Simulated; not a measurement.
# CuNHo3, a composed functional: a self-consistent calculation at fixed positions

Program: an electronic-structure code (development build), plane waves with its own PAW datasets. The cell is a known structure type with other elements put in, at an estimated volume. It was generated, and needn't be a real material.

## Input

Lengths are in Å, energies in eV and positions fractional. Keys for the starting density, mixing and convergence are left out.

```yaml
crystal:
  lattice:
    - [4.593256, 0.0, 0.0]
    - [0.0, 4.593256, 0.0]
    - [0.0, 0.0, 4.593256]
  atoms:
    - { symbol: Cu, position: [0.0, 0.0, 0.0], spin: 1.0 }
    - { symbol: "N", position: [0.5, 0.5, 0.5], spin: 0.0 }
    - { symbol: Ho, position: [0.5, 0.5, 0.0], spin: 4.0 }
    - { symbol: Ho, position: [0.0, 0.5, 0.5], spin: 4.0 }
    - { symbol: Ho, position: [0.5, 0.0, 0.5], spin: 4.0 }
kpoints:
  mp_grid: { grid: [4, 4, 4], shift: [0, 0, 0] }
magnetization:
  spin_polarized: true
scf:
  occupations: { method: fermi_dirac }
hamiltonian:
  pseudopotentials: { kind: paw }
  xc:
    exchange: hjs_pbesol
    correlation: pbesol
    exx: { coeff: 0.261, omega: 0.191 }
basis:
  ecutwfc: 420
```

## Result

- Free energy: -40698.8907 eV per cell, -8139.7781 eV per atom (its zero depends on the PAW datasets)
- Energy extrapolated to zero smearing: -40698.8553 eV per cell
- Valence electrons: 87
- k-points at the start of the run: 10
- Spin: collinear
- Total spin moment of the cell: about 13.1 μB

Electrons near each atom are the smooth valence density's integral over a sphere (radii in Å: Cu 1.40, N 1.02, Ho 1.40). The spheres may overlap, only waves up to 11 Å⁻¹ are summed, and the values aren't ionic charges. The spin moments are the program's own, from other spheres that don't overlap.

| Atom | Electrons | Spin moment, μB |
|---|---|---|
| Cu 1 | 18.36 | 0.08 |
| N 2 | 5.07 | -0.07 |
| Ho 3 | 18.95 | 4.05 |
| Ho 4 | 18.95 | 4.05 |
| Ho 5 | 18.95 | 4.04 |

Long-wave Fourier components of the smooth valence density, as its integral over the cell times exp(-iG·r), in electrons:

| h k l | d, Å | Re | Im |
|---|---|---|---|
| 0 0 1 | 4.593 | -4.18 | 0.00 |
| 0 1 0 | 4.593 | -4.18 | 0.00 |
| 1 0 0 | 4.593 | -4.18 | 0.00 |
| 0 1 1 | 3.248 | 4.76 | 0.00 |
| 0 1 -1 | 3.248 | 4.76 | 0.00 |
| 1 0 1 | 3.248 | 4.76 | 0.00 |
| 1 0 -1 | 3.248 | 4.76 | 0.00 |
| 1 1 0 | 3.248 | 4.76 | 0.00 |
| 1 -1 0 | 3.248 | 4.76 | 0.00 |
| 1 1 1 | 2.652 | 47.1 | 0.00 |
| 1 1 -1 | 2.652 | 47.1 | 0.00 |
| 1 -1 1 | 2.652 | 47.1 | 0.00 |
| 1 -1 -1 | 2.652 | 47.1 | 0.00 |
| 0 0 2 | 2.297 | 47.5 | 0.00 |

This state isn't known to be the ground state. An open f shell has many self-consistent states, and a run often ends in a higher one.
